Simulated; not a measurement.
# Ga2MnCo, r2SCAN +U: a self-consistent calculation at fixed positions

Program: an electronic-structure code (development build), plane waves with its own PAW datasets. The cell is strained, with displaced atoms. It was generated, and needn't be a real material.

## Input

Lengths are in Å, energies in eV and positions fractional. Keys for the starting density, mixing and convergence are left out.

```yaml
crystal:
  lattice:
    - [0.158207, 3.02995, 2.960622]
    - [2.974136, 0.131619, 2.987209]
    - [2.999156, 3.081558, 0.106599]
  atoms:
    - { symbol: Ga, position: [0.293816, 0.309536, 0.205058] }
    - { symbol: Ga, position: [0.814491, 0.72992, 0.737533] }
    - { symbol: Mn, position: [0.557044, 0.507667, 0.461477] }
    - { symbol: Co, position: [0.065943, 0.970301, 0.923512] }
kpoints:
  mp_grid: { grid: [6, 5, 5], shift: [0.5, 0.5, 0.0] }
magnetization:
  spin_polarized: false
scf:
  occupations: { method: gaussian, width: 0.0269 }
  lower_state_search: "off"
hamiltonian:
  pseudopotentials: { kind: paw }
  xc: r2scan
  hubbard:
    projectors: atomic
    sites:
      - { species: Co, l: d, u_eff: 3.48 }
      - { species: Mn, l: d, u_eff: 4.72 }
basis:
  ecutwfc: 500
```

## Result

- Free energy: -16608.9258 eV per cell, -4152.2315 eV per atom (its zero depends on the PAW datasets)
- Energy extrapolated to zero smearing: -16608.9255 eV per cell
- Valence electrons: 58
- k-points at the start of the run: 75
- Spin: not polarised

Electrons near each atom are the smooth valence density's integral over a sphere (radii in Å: Ga 1.40, Mn 1.40, Co 1.39). The spheres may overlap, only waves up to 11 Å⁻¹ are summed, and the values aren't ionic charges.

| Atom | Electrons |
|---|---|
| Ga 1 | 12.51 |
| Ga 2 | 12.42 |
| Mn 3 | 14.76 |
| Co 4 | 17.10 |

Eigenvalues of the Hubbard occupation matrices (for one spin):

- Mn 3 3d: 0.20 0.23 0.91 0.92 0.93
- Co 4 3d: 0.83 0.84 0.87 0.89 0.89

Long-wave Fourier components of the smooth valence density, as its integral over the cell times exp(-iG·r), in electrons:

| h k l | d, Å | Re | Im |
|---|---|---|---|
| 1 1 1 | 3.546 | 3.58 | 4.91 |
| 0 0 1 | 3.378 | 3.03 | 3.93 |
| 0 1 0 | 3.343 | -2.65 | 3.65 |
| 1 0 0 | 3.300 | 3.04 | -1.93 |
| 1 0 1 | 2.985 | 5.39 | 2.49 |
| 1 1 0 | 2.918 | 5.94 | 1.01 |
| 0 1 1 | 2.901 | 2.20 | 8.77 |
| 1 1 2 | 2.147 | 30.2 | 5.93 |
| 2 1 1 | 2.113 | 28.5 | -14.0 |
| 1 2 1 | 2.105 | 29.3 | -2.81 |
| 0 1 -1 | 2.061 | 29.6 | -9.05 |
| 1 -1 0 | 2.020 | 28.2 | -10.6 |
| 1 0 -1 | 2.013 | 24.3 | -18.7 |
| 2 1 2 | 1.844 | 2.87 | 4.24 |

This state isn't known to be the ground state.
